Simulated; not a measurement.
# Ta2C, PBE: a self-consistent calculation at fixed positions

Program: an electronic-structure code (development build), plane waves with its own PAW datasets. The cell is strained, with displaced atoms. It was generated, and needn't be a real material.

## Input

Lengths are in Å, energies in eV and positions fractional. Keys for the starting density, mixing and convergence are left out.

```yaml
crystal:
  lattice:
    - [3.077707, -0.002578, -0.002245]
    - [-1.541087, 2.655492, 0.008272]
    - [-0.003575, 0.013148, 4.899811]
  atoms:
    - { symbol: Ta, position: [0.39199, 0.673228, 0.220655] }
    - { symbol: Ta, position: [0.661532, 0.345889, 0.741971] }
    - { symbol: C, position: [0.982972, 0.974925, 0.98902] }
kpoints:
  mp_grid: { grid: [7, 7, 4], shift: [0.5, 0.5, 0.5] }
magnetization:
  spin_polarized: false
scf:
  occupations: { method: fermi_dirac }
  lower_state_search: "off"
hamiltonian:
  pseudopotentials: { kind: paw }
  xc: pbe
basis:
  ecutwfc: 420
```

## Result

- Free energy: -20116.6282 eV per cell, -6705.5427 eV per atom (its zero depends on the PAW datasets)
- Energy extrapolated to zero smearing: -20116.6149 eV per cell
- Valence electrons: 30
- k-points at the start of the run: 98
- Spin: not polarised

Electrons near each atom are the smooth valence density's integral over a sphere (radii in Å: Ta 1.40, C 1.06). The spheres may overlap, only waves up to 11 Å⁻¹ are summed, and the values aren't ionic charges.

| Atom | Electrons |
|---|---|
| Ta 1 | 11.71 |
| Ta 2 | 11.58 |
| C 3 | 4.39 |

Long-wave Fourier components of the smooth valence density, as its integral over the cell times exp(-iG·r), in electrons:

| h k l | d, Å | Re | Im |
|---|---|---|---|
| 0 0 1 | 4.900 | 4.55 | 0.37 |
| 1 -1 0 | 2.664 | -1.23 | 0.27 |
| 1 0 0 | 2.661 | -5.29 | 1.49 |
| 0 1 0 | 2.654 | -3.72 | 0.70 |
| 0 0 2 | 2.450 | -7.65 | -2.03 |
| 1 -1 -1 | 2.345 | -7.00 | 1.81 |
| 1 0 1 | 2.340 | -5.58 | 0.71 |
| 0 1 1 | 2.339 | 9.19 | 0.85 |
| 1 -1 1 | 2.337 | 10.3 | 0.12 |
| 1 0 -1 | 2.337 | 7.85 | -1.70 |
| 0 1 -1 | 2.329 | -6.27 | 1.61 |
| 1 -1 -2 | 1.807 | 1.76 | -0.45 |
| 0 1 2 | 1.805 | 4.38 | 0.86 |
| 1 0 2 | 1.804 | 3.90 | 0.47 |

This state isn't known to be the ground state.
